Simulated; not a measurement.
# O2TmOs, r2SCAN0: a self-consistent calculation at fixed positions

Program: an electronic-structure code (development build), plane waves with its own PAW datasets. The cell is a known structure type with other elements put in, at an estimated volume. It was generated, and needn't be a real material.

## Input

Lengths are in Å, energies in eV and positions fractional. Keys for the starting density, mixing and convergence are left out.

```yaml
crystal:
  lattice:
    - [1.495768, 2.59074, 0.0]
    - [-1.495768, 2.59074, 0.0]
    - [0.0, -1.72716, 5.623627]
  atoms:
    - { symbol: O, position: [0.223, 0.223, 0.669] }
    - { symbol: O, position: [0.777, 0.777, 0.331] }
    - { symbol: Tm, position: [0.5, 0.5, 0.5], spin: 2.0 }
    - { symbol: Os, position: [0.0, 0.0, 0.0], spin: 2.0 }
kpoints:
  mp_grid: { grid: [4, 4, 2], shift: [0, 0, 0] }
magnetization:
  spin_polarized: true
scf:
  occupations: { method: fermi_dirac }
  lower_state_search: full
hamiltonian:
  pseudopotentials: { kind: paw }
  xc: r2scan0
basis:
  ecutwfc: 500
```

## Result

The hybrid ran on the mesh above. Its free energy and density were then corrected to a 7×7×3 mesh, by adding the change that an r2SCAN run showed between the two meshes.

- Free energy: -25444.9731 eV per cell, -6361.2433 eV per atom (its zero depends on the PAW datasets)
- Valence electrons: 51
- Spin: collinear
- Total spin moment of the cell: about 1.3 μB

Electrons near each atom are the smooth valence density's integral over a sphere (radii in Å: O 0.95, Tm 1.40, Os 1.40). The spheres may overlap, only waves up to 11 Å⁻¹ are summed, and the values aren't ionic charges. The spin moments are the program's own, from other spheres that don't overlap.

| Atom | Electrons | Spin moment, μB |
|---|---|---|
| O 1 | 6.00 | 0.15 |
| O 2 | 6.00 | 0.15 |
| Tm 3 | 22.50 | -1.93 |
| Os 4 | 14.41 | 2.58 |

Long-wave Fourier components of the smooth valence density, as its integral over the cell times exp(-iG·r), in electrons:

| h k l | d, Å | Re | Im |
|---|---|---|---|
| 0 0 1 | 5.624 | -12.2 | 0.00 |
| 0 0 2 | 2.812 | 19.3 | 0.00 |
| 0 1 0 | 2.561 | -5.32 | 0.00 |
| 1 0 0 | 2.561 | -5.32 | 0.00 |
| 1 1 -1 | 2.561 | -5.32 | 0.00 |
| 0 1 -1 | 2.477 | 13.6 | 0.00 |
| 1 0 -1 | 2.477 | 13.6 | 0.00 |
| 1 1 0 | 2.477 | 13.6 | 0.00 |
| 0 1 1 | 2.208 | 24.2 | 0.00 |
| 1 0 1 | 2.208 | 24.2 | 0.00 |
| 1 1 -2 | 2.208 | 24.1 | 0.00 |
| 0 1 -2 | 2.055 | -1.43 | 0.00 |
| 1 0 -2 | 2.055 | -1.43 | 0.00 |
| 1 1 1 | 2.055 | -1.44 | 0.00 |

This state isn't known to be the ground state. A hybrid can settle in a wrong state on a partly filled d or f shell, so these values are doubtful.
